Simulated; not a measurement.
# Sn4Cu4Gd3, PBE: a self-consistent calculation at fixed positions

Program: an electronic-structure code (development build), plane waves with its own PAW datasets. The cell matches entry 1525307 of the Crystallography Open Database, at 1.040 times its volume per atom.

## Input

Lengths are in Å, energies in eV and positions fractional. Keys for the starting density, mixing and convergence are left out.

```yaml
crystal:
  lattice:
    - [0.0, 0.0, 4.532431]
    - [0.0, -7.036715, 0.0]
    - [7.464733, 3.518358, -2.266215]
  atoms:
    - { symbol: Sn, position: [0.5, 0.799, 0.0] }
    - { symbol: Sn, position: [0.5, 0.201, 0.0] }
    - { symbol: Cu, position: [0.327, 0.141, 0.654] }
    - { symbol: Cu, position: [0.673, 0.859, 0.346] }
    - { symbol: Cu, position: [0.327, 0.513, 0.654] }
    - { symbol: Cu, position: [0.673, 0.487, 0.346] }
    - { symbol: Gd, position: [0.0, 0.5, 0.0] }
    - { symbol: Gd, position: [0.129, 0.129, 0.258] }
    - { symbol: Gd, position: [0.871, 0.871, 0.742] }
    - { symbol: Sn, position: [0.215, 0.715, 0.43] }
    - { symbol: Sn, position: [0.785, 0.285, 0.57] }
kpoints:
  mp_grid: { grid: [4, 3, 3], shift: [0.0, 0.0, 0.5] }
magnetization:
  spin_polarized: false
scf:
  occupations: { method: fermi_dirac }
  lower_state_search: "off"
hamiltonian:
  pseudopotentials: { kind: paw }
  xc: pbe
basis:
  ecutwfc: 420
```

## Result

- Free energy: -78578.4152 eV per cell, -7143.4923 eV per atom (its zero depends on the PAW datasets)
- Energy extrapolated to zero smearing: -78577.0799 eV per cell
- Valence electrons: 186
- k-points at the start of the run: 14
- Spin: not polarised

Electrons near each atom are the smooth valence density's integral over a sphere (radii in Å: Sn 1.40, Cu 1.40, Gd 1.40). The spheres may overlap, only waves up to 11 Å⁻¹ are summed, and the values aren't ionic charges.

| Atom | Electrons |
|---|---|
| Sn 1 | 12.47 |
| Sn 2 | 12.47 |
| Cu 3 | 18.49 |
| Cu 4 | 18.49 |
| Cu 5 | 18.49 |
| Cu 6 | 18.49 |
| Gd 7 | 15.87 |
| Gd 8 | 15.86 |
| Gd 9 | 15.86 |
| Sn 10 | 12.38 |
| Sn 11 | 12.38 |

Long-wave Fourier components of the smooth valence density, as its integral over the cell times exp(-iG·r), in electrons:

| h k l | d, Å | Re | Im |
|---|---|---|---|
| 0 0 1 | 7.465 | -24.1 | 0.00 |
| 0 1 0 | 6.365 | -4.98 | 0.00 |
| 0 1 -1 | 6.365 | -4.98 | 0.00 |
| 1 0 0 | 4.337 | -15.3 | 0.00 |
| 1 0 -1 | 4.337 | -15.3 | 0.00 |
| 0 1 1 | 4.063 | 11.2 | 0.00 |
| 0 1 -2 | 4.063 | 11.2 | 0.00 |
| 1 1 -1 | 3.810 | 12.0 | 0.00 |
| 1 -1 0 | 3.810 | 12.0 | 0.00 |
| 0 0 2 | 3.732 | -3.22 | 0.00 |
| 0 2 -1 | 3.518 | -4.15 | 0.00 |
| 1 1 0 | 3.394 | -15.5 | 0.00 |
| 1 1 -2 | 3.394 | -15.5 | 0.00 |
| 1 -1 1 | 3.394 | -15.5 | 0.00 |

This state isn't known to be the ground state.
